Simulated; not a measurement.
# Mg4C4Ni12, r2SCAN: a self-consistent calculation at fixed positions

Program: an electronic-structure code (development build), plane waves with its own PAW datasets. The cell is disordered. It was generated, and needn't be a real material.

## Input

Lengths are in Å, energies in eV and positions fractional. Keys for the starting density, mixing and convergence are left out.

```yaml
crystal:
  lattice:
    - [6.856769, 0.927401, -0.782354]
    - [0.45389, 6.006287, 0.203888]
    - [-0.488282, 0.313196, 5.828292]
  atoms:
    - { symbol: Mg, position: [0.089229, 0.751432, 0.653282] }
    - { symbol: Mg, position: [0.938792, 0.396182, 0.000319] }
    - { symbol: Mg, position: [0.299327, 0.357779, 0.651959] }
    - { symbol: Mg, position: [0.905226, 0.986786, 0.051802] }
    - { symbol: C, position: [0.725522, 0.020095, 0.299979] }
    - { symbol: C, position: [0.194276, 0.478023, 0.286307] }
    - { symbol: C, position: [0.089919, 0.66649, 0.012771] }
    - { symbol: C, position: [0.253625, 0.994379, 0.543836] }
    - { symbol: Ni, position: [0.79627, 0.06108, 0.636817] }
    - { symbol: Ni, position: [0.242151, 0.8013, 0.273445] }
    - { symbol: Ni, position: [0.616543, 0.481016, 0.726196] }
    - { symbol: Ni, position: [0.555168, 0.20234, 0.000446] }
    - { symbol: Ni, position: [0.530974, 0.900848, 0.465724] }
    - { symbol: Ni, position: [0.911635, 0.649285, 0.30256] }
    - { symbol: Ni, position: [0.627615, 0.541322, 0.124123] }
    - { symbol: Ni, position: [0.405217, 0.822292, 0.86227] }
    - { symbol: Ni, position: [0.973433, 0.257297, 0.415269] }
    - { symbol: Ni, position: [0.277878, 0.170022, 0.16835] }
    - { symbol: Ni, position: [0.528804, 0.309511, 0.387979] }
    - { symbol: Ni, position: [0.114782, 0.106807, 0.804283] }
kpoints:
  mp_grid: { grid: [3, 3, 3], shift: [0.5, 0.0, 0.0] }
magnetization:
  spin_polarized: false
scf:
  occupations: { method: fermi_dirac }
  lower_state_search: "off"
hamiltonian:
  pseudopotentials: { kind: paw }
  xc: r2scan
basis:
  ecutwfc: 500
```

## Result

- Free energy: -78842.0774 eV per cell, -3942.1039 eV per atom (its zero depends on the PAW datasets)
- Energy extrapolated to zero smearing: -78841.8021 eV per cell
- Valence electrons: 272
- k-points at the start of the run: 14
- Spin: not polarised

Electrons near each atom are the smooth valence density's integral over a sphere (radii in Å: Mg 1.40, C 1.06, Ni 1.38). The spheres may overlap, only waves up to 11 Å⁻¹ are summed, and the values aren't ionic charges.

| Atom | Electrons |
|---|---|
| Mg 1 | 9.61 |
| Mg 2 | 9.71 |
| Mg 3 | 9.52 |
| Mg 4 | 9.77 |
| C 5 | 3.67 |
| C 6 | 3.74 |
| C 7 | 3.70 |
| C 8 | 3.72 |
| Ni 9 | 18.04 |
| Ni 10 | 18.17 |
| Ni 11 | 17.67 |
| Ni 12 | 17.93 |
| Ni 13 | 17.94 |
| Ni 14 | 18.00 |
| Ni 15 | 17.80 |
| Ni 16 | 17.71 |
| Ni 17 | 17.79 |
| Ni 18 | 18.03 |
| Ni 19 | 18.03 |
| Ni 20 | 18.23 |

Long-wave Fourier components of the smooth valence density, as its integral over the cell times exp(-iG·r), in electrons:

| h k l | d, Å | Re | Im |
|---|---|---|---|
| 1 0 0 | 6.669 | -16.4 | -0.99 |
| 0 1 0 | 5.856 | 16.2 | -23.5 |
| 0 0 1 | 5.710 | -5.90 | -17.9 |
| 1 1 0 | 4.985 | 18.9 | -20.5 |
| 1 0 -1 | 4.867 | -3.90 | -2.78 |
| 0 1 1 | 4.366 | -1.91 | 13.9 |
| 1 -1 0 | 3.982 | -1.25 | -25.3 |
| 1 0 1 | 3.950 | -8.56 | -10.8 |
| 0 1 -1 | 3.857 | -11.2 | -17.4 |
| 1 1 -1 | 3.853 | -5.49 | -41.1 |
| 1 1 1 | 3.665 | 12.5 | 10.5 |
| 1 -1 -1 | 3.641 | 37.2 | -36.2 |
| 2 0 0 | 3.334 | 25.6 | -15.1 |
| 2 1 0 | 3.223 | -27.3 | 9.48 |

This state isn't known to be the ground state.
